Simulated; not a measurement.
# Pb2Ir2Ag2Bi2Se4, r2SCAN: a self-consistent calculation at fixed positions

Program: an electronic-structure code (development build), plane waves with its own PAW datasets. The cell is a stack of two films. It was generated, and needn't be a real material.

## Input

Lengths are in Å, energies in eV and positions fractional. Keys for the starting density, mixing and convergence are left out.

```yaml
crystal:
  lattice:
    - [4.055665, -0.008626, -0.012777]
    - [-2.035299, 3.524977, 0.011176]
    - [-0.061717, 0.026703, 19.600726]
  atoms:
    - { symbol: Pb, position: [0.7184, 0.942852, 0.236819] }
    - { symbol: Pb, position: [0.153248, 0.677358, 0.096735] }
    - { symbol: Ir, position: [0.44261, 0.340596, 0.167056] }
    - { symbol: Ir, position: [0.473903, 0.407153, 0.040439] }
    - { symbol: Ag, position: [0.480405, 0.86665, 0.514368] }
    - { symbol: Ag, position: [0.150326, 0.207304, 0.872476] }
    - { symbol: Bi, position: [0.105443, 0.179495, 0.333953] }
    - { symbol: Bi, position: [0.811604, 0.592495, 0.70873] }
    - { symbol: Se, position: [0.808134, 0.526358, 0.456866] }
    - { symbol: Se, position: [0.429863, 0.841238, 0.786916] }
    - { symbol: Se, position: [0.140089, 0.240275, 0.596081] }
    - { symbol: Se, position: [0.79678, 0.648712, 0.945386] }
kpoints:
  mp_grid: { grid: [5, 5, 1], shift: [0.5, 0.5, 0.0] }
magnetization:
  spin_polarized: false
scf:
  occupations: { method: methfessel_paxton, width: 0.1614 }
  lower_state_search: "off"
hamiltonian:
  pseudopotentials: { kind: paw }
  xc: r2scan
basis:
  ecutwfc: 500
```

## Result

- Free energy: -109675.9668 eV per cell, -9139.6639 eV per atom (its zero depends on the PAW datasets)
- Energy extrapolated to zero smearing: -109675.9640 eV per cell
- Valence electrons: 194
- k-points at the start of the run: 13
- Spin: not polarised

Electrons near each atom are the smooth valence density's integral over a sphere (radii in Å: Pb 1.40, Ir 1.40, Ag 1.40, Bi 1.40, Se 1.40). The spheres may overlap, only waves up to 11 Å⁻¹ are summed, and the values aren't ionic charges.

| Atom | Electrons |
|---|---|
| Pb 1 | 12.52 |
| Pb 2 | 12.50 |
| Ir 3 | 16.30 |
| Ir 4 | 16.46 |
| Ag 5 | 18.07 |
| Ag 6 | 18.04 |
| Bi 7 | 12.97 |
| Bi 8 | 12.70 |
| Se 9 | 14.95 |
| Se 10 | 15.10 |
| Se 11 | 14.87 |
| Se 12 | 15.34 |

Long-wave Fourier components of the smooth valence density, as its integral over the cell times exp(-iG·r), in electrons:

| h k l | d, Å | Re | Im |
|---|---|---|---|
| 0 0 1 | 19.600 | 10.4 | 1.85 |
| 0 0 2 | 9.800 | 12.8 | -5.85 |
| 0 0 3 | 6.534 | -26.2 | 1.68 |
| 0 0 4 | 4.900 | 8.30 | -4.39 |
| 0 0 5 | 3.920 | -13.3 | 2.50 |
| 1 -1 0 | 3.521 | 29.2 | -2.92 |
| 0 1 0 | 3.521 | -13.8 | -1.83 |
| 1 0 0 | 3.508 | -9.34 | -6.46 |
| 1 -1 -1 | 3.469 | 23.0 | -10.2 |
| 0 1 1 | 3.467 | -27.0 | 0.39 |
| 0 1 -1 | 3.463 | -4.53 | -3.97 |
| 1 -1 1 | 3.461 | 19.7 | -21.0 |
| 1 0 -1 | 3.455 | -11.9 | -14.4 |
| 1 0 1 | 3.451 | -1.79 | -1.41 |

This state isn't known to be the ground state.
